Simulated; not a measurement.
# YbO6H6, a composed functional: a self-consistent calculation at fixed positions

Program: an electronic-structure code (development build), plane waves with its own PAW datasets. The system is an isolated atom, molecule or cluster in a periodic box.

## Input

Lengths are in Å, energies in eV and positions fractional. Keys for the starting density, mixing and convergence are left out.

```yaml
crystal:
  lattice:
    - [14.951531, 0.0, 0.0]
    - [0.0, 14.951531, 0.0]
    - [0.0, 0.0, 14.951531]
  atoms:
    - { symbol: Yb, position: [0.5, 0.5, 0.5] }
    - { symbol: O, position: [0.656089006, 0.5, 0.5] }
    - { symbol: H, position: [0.683510947, 0.5, 0.558856848] }
    - { symbol: O, position: [0.5, 0.656089006, 0.5] }
    - { symbol: H, position: [0.5, 0.683510947, 0.558856848] }
    - { symbol: O, position: [0.343910994, 0.5, 0.5] }
    - { symbol: H, position: [0.316489053, 0.5, 0.558856848] }
    - { symbol: O, position: [0.5, 0.343910994, 0.5] }
    - { symbol: H, position: [0.5, 0.316489053, 0.558856848] }
    - { symbol: O, position: [0.5, 0.5, 0.656089006] }
    - { symbol: H, position: [0.5, 0.558856848, 0.683510947] }
    - { symbol: O, position: [0.5, 0.5, 0.343910994] }
    - { symbol: H, position: [0.5, 0.558856848, 0.316489053] }
kpoints:
  mp_grid: { grid: [1, 1, 1], shift: [0.0, 0.0, 0.0] }
magnetization:
  spin_polarized: false
scf:
  occupations: { method: fermi_dirac }
  lower_state_search: "off"
hamiltonian:
  pseudopotentials: { kind: paw }
  xc: { exchange: { b88: 0.25, rpbe: 0.75 }, correlation: pbesol }
basis:
  ecutwfc: 420
```

## Result

- Free energy: -17340.1878 eV per cell, -1333.8606 eV per atom (its zero depends on the PAW datasets)
- Energy extrapolated to zero smearing: -17339.8266 eV per cell
- Valence electrons: 66
- k-points at the start of the run: 1
- Spin: not polarised

Electrons near each atom are the smooth valence density's integral over a sphere (radii in Å: Yb 1.40, O 0.95, H 0.66). The spheres may overlap, only waves up to 11 Å⁻¹ are summed, and the values aren't ionic charges.

| Atom | Electrons |
|---|---|
| Yb 1 | 21.86 |
| O 2 | 5.65 |
| H 3 | 1.04 |
| O 4 | 5.66 |
| H 5 | 1.05 |
| O 6 | 5.65 |
| H 7 | 1.04 |
| O 8 | 5.65 |
| H 9 | 1.04 |
| O 10 | 5.68 |
| H 11 | 1.05 |
| O 12 | 5.65 |
| H 13 | 1.04 |

Long-wave Fourier components of the smooth valence density, as its integral over the cell times exp(-iG·r), in electrons:

| h k l | d, Å | Re | Im |
|---|---|---|---|
| 0 0 1 | 14.951 | -58.3 | 1.07 |
| 0 1 0 | 14.951 | -58.4 | 0.54 |
| 1 0 0 | 14.951 | -58.5 | 0.00 |
| 0 1 1 | 10.572 | 51.0 | -1.04 |
| 0 1 -1 | 10.572 | 51.0 | 0.52 |
| 1 0 1 | 10.572 | 51.0 | -0.78 |
| 1 0 -1 | 10.572 | 51.0 | 0.78 |
| 1 1 0 | 10.572 | 51.0 | -0.53 |
| 1 -1 0 | 10.572 | 51.0 | 0.53 |
| 1 1 1 | 8.632 | -43.9 | 0.76 |
| 1 1 -1 | 8.632 | -44.0 | -0.25 |
| 1 -1 1 | 8.632 | -44.0 | 0.25 |
| 1 -1 -1 | 8.632 | -43.9 | -0.76 |
| 0 0 2 | 7.476 | 42.2 | -1.86 |

This state isn't known to be the ground state.
